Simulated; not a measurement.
# Ge2Mn2Tm, PBE: a self-consistent calculation at fixed positions

Program: an electronic-structure code (development build), plane waves with its own PAW datasets. The cell is a known structure type with other elements put in, then strained and with its atoms displaced. It was generated, and needn't be a real material.

## Input

Lengths are in Å, energies in eV and positions fractional. Keys for the starting density, mixing and convergence are left out.

```yaml
crystal:
  lattice:
    - [0.022315, 4.18308, 0.024437]
    - [4.064671, 0.022315, -3.6e-05]
    - [2.043542, 2.069635, -5.543075]
  atoms:
    - { symbol: Ge, position: [0.339516, 0.349564, 0.24198] }
    - { symbol: Ge, position: [0.638907, 0.570265, 0.784691] }
    - { symbol: Mn, position: [0.783013, 0.266325, 0.483802] }
    - { symbol: Mn, position: [0.22054, 0.767678, 0.44263] }
    - { symbol: Tm, position: [0.960376, 0.982189, 0.022709] }
kpoints:
  mp_grid: { grid: [5, 5, 3], shift: [0.5, 0.5, 0.0] }
magnetization:
  spin_polarized: false
scf:
  occupations: { method: fermi_dirac }
  lower_state_search: "off"
hamiltonian:
  pseudopotentials: { kind: paw }
  xc: pbe
basis:
  ecutwfc: 420
```

## Result

- Free energy: -29298.7436 eV per cell, -5859.7487 eV per atom (its zero depends on the PAW datasets)
- Energy extrapolated to zero smearing: -29298.4401 eV per cell
- Valence electrons: 81
- k-points at the start of the run: 38
- Spin: not polarised

Electrons near each atom are the smooth valence density's integral over a sphere (radii in Å: Ge 1.40, Mn 1.40, Tm 1.40). The spheres may overlap, only waves up to 11 Å⁻¹ are summed, and the values aren't ionic charges.

| Atom | Electrons |
|---|---|
| Ge 1 | 13.43 |
| Ge 2 | 12.97 |
| Mn 3 | 14.48 |
| Mn 4 | 14.55 |
| Tm 5 | 20.82 |

Long-wave Fourier components of the smooth valence density, as its integral over the cell times exp(-iG·r), in electrons:

| h k l | d, Å | Re | Im |
|---|---|---|---|
| 0 0 1 | 5.555 | -2.61 | -9.22 |
| 1 0 0 | 3.930 | 9.13 | 3.50 |
| 1 0 1 | 3.899 | -9.08 | 0.54 |
| 0 1 1 | 3.817 | 4.88 | -2.89 |
| 0 1 0 | 3.817 | 1.52 | -2.21 |
| 1 1 1 | 2.931 | 14.1 | 5.57 |
| 1 -1 0 | 2.899 | 13.5 | -3.18 |
| 1 0 -1 | 2.789 | 25.9 | 8.15 |
| 0 0 2 | 2.777 | 13.8 | 7.31 |
| 1 0 2 | 2.757 | 29.3 | 2.65 |
| 0 1 2 | 2.738 | 20.5 | -3.42 |
| 0 1 -1 | 2.737 | 21.1 | 7.85 |
| 1 1 0 | 2.601 | 30.7 | 2.51 |
| 1 1 2 | 2.583 | 35.8 | 7.61 |

This state isn't known to be the ground state.
